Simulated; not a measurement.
# U2Bi2, PBE: a self-consistent calculation at fixed positions

Program: an electronic-structure code (development build), plane waves with its own PAW datasets. The cell matches entry 9008755 of the Crystallography Open Database, at 1.040 times its volume per atom.

## Input

Lengths are in Å, energies in eV and positions fractional. Keys for the starting density, mixing and convergence are left out.

```yaml
crystal:
  lattice:
    - [3.22335686, 3.22335686, 6.44671373]
    - [6.44671373, 3.22335686, 3.22335686]
    - [3.22335686, 6.44671373, 3.22335686]
  symmetry: { detect: false, time_reversal: true }
  atoms:
    - { symbol: U, position: [0.0, 0.0, 0.0], spin: 2.0 }
    - { symbol: U, position: [0.5, 0.5, 0.5], spin: 2.0 }
    - { symbol: Bi, position: [0.25, 0.25, 0.25] }
    - { symbol: Bi, position: [0.75, 0.75, 0.75] }
kpoints:
  mp_grid: { grid: [5, 5, 5], shift: [0.5, 0.5, 0.5] }
magnetization:
  spin_polarized: true
scf:
  occupations: { method: fermi_dirac }
  lower_state_search: "off"
hamiltonian:
  pseudopotentials: { kind: paw }
  xc: pbe
basis:
  ecutwfc: 420
```

## Result

- Free energy: -52973.7012 eV per cell, -13243.4253 eV per atom (its zero depends on the PAW datasets)
- Energy extrapolated to zero smearing: -52973.5097 eV per cell
- Valence electrons: 58
- k-points at the start of the run: 63
- Spin: collinear
- Total spin moment of the cell: about 5.7 μB

Electrons near each atom are the smooth valence density's integral over a sphere (radii in Å: U 1.40, Bi 1.40). The spheres may overlap, only waves up to 11 Å⁻¹ are summed, and the values aren't ionic charges. The spin moments are the program's own, from other spheres that don't overlap.

| Atom | Electrons | Spin moment, μB |
|---|---|---|
| U 1 | 10.83 | 2.57 |
| U 2 | 10.83 | 2.57 |
| Bi 3 | 13.08 | -0.07 |
| Bi 4 | 13.08 | -0.07 |

Long-wave Fourier components of the smooth valence density, as the integral over the cell of the density times exp(-iG·r), in electrons:

| h k l | d, Å | Re | Im |
|---|---|---|---|
| 0 1 1 | 3.722 | -4.71 | 0.00 |
| 1 0 1 | 3.722 | -4.71 | 0.00 |
| 1 1 0 | 3.722 | -4.71 | 0.00 |
| 2 2 2 | 3.722 | -4.72 | 0.00 |
| 1 2 1 | 3.223 | 29.3 | 0.00 |
| 2 1 1 | 3.223 | 29.3 | 0.00 |
| 1 1 2 | 3.223 | 29.3 | 0.00 |
| 0 1 -1 | 2.279 | 17.3 | 0.00 |
| 1 -1 0 | 2.279 | 17.3 | 0.00 |
| 1 0 -1 | 2.279 | 17.3 | 0.00 |
| 3 3 2 | 2.279 | 17.3 | 0.00 |
| 2 3 3 | 2.279 | 17.3 | 0.00 |
| 3 2 3 | 2.279 | 17.3 | 0.00 |
| 0 2 0 | 1.944 | -4.11 | 0.00 |

This state isn't known to be the ground state. An open f shell has many self-consistent states, and a run often ends in a higher one.
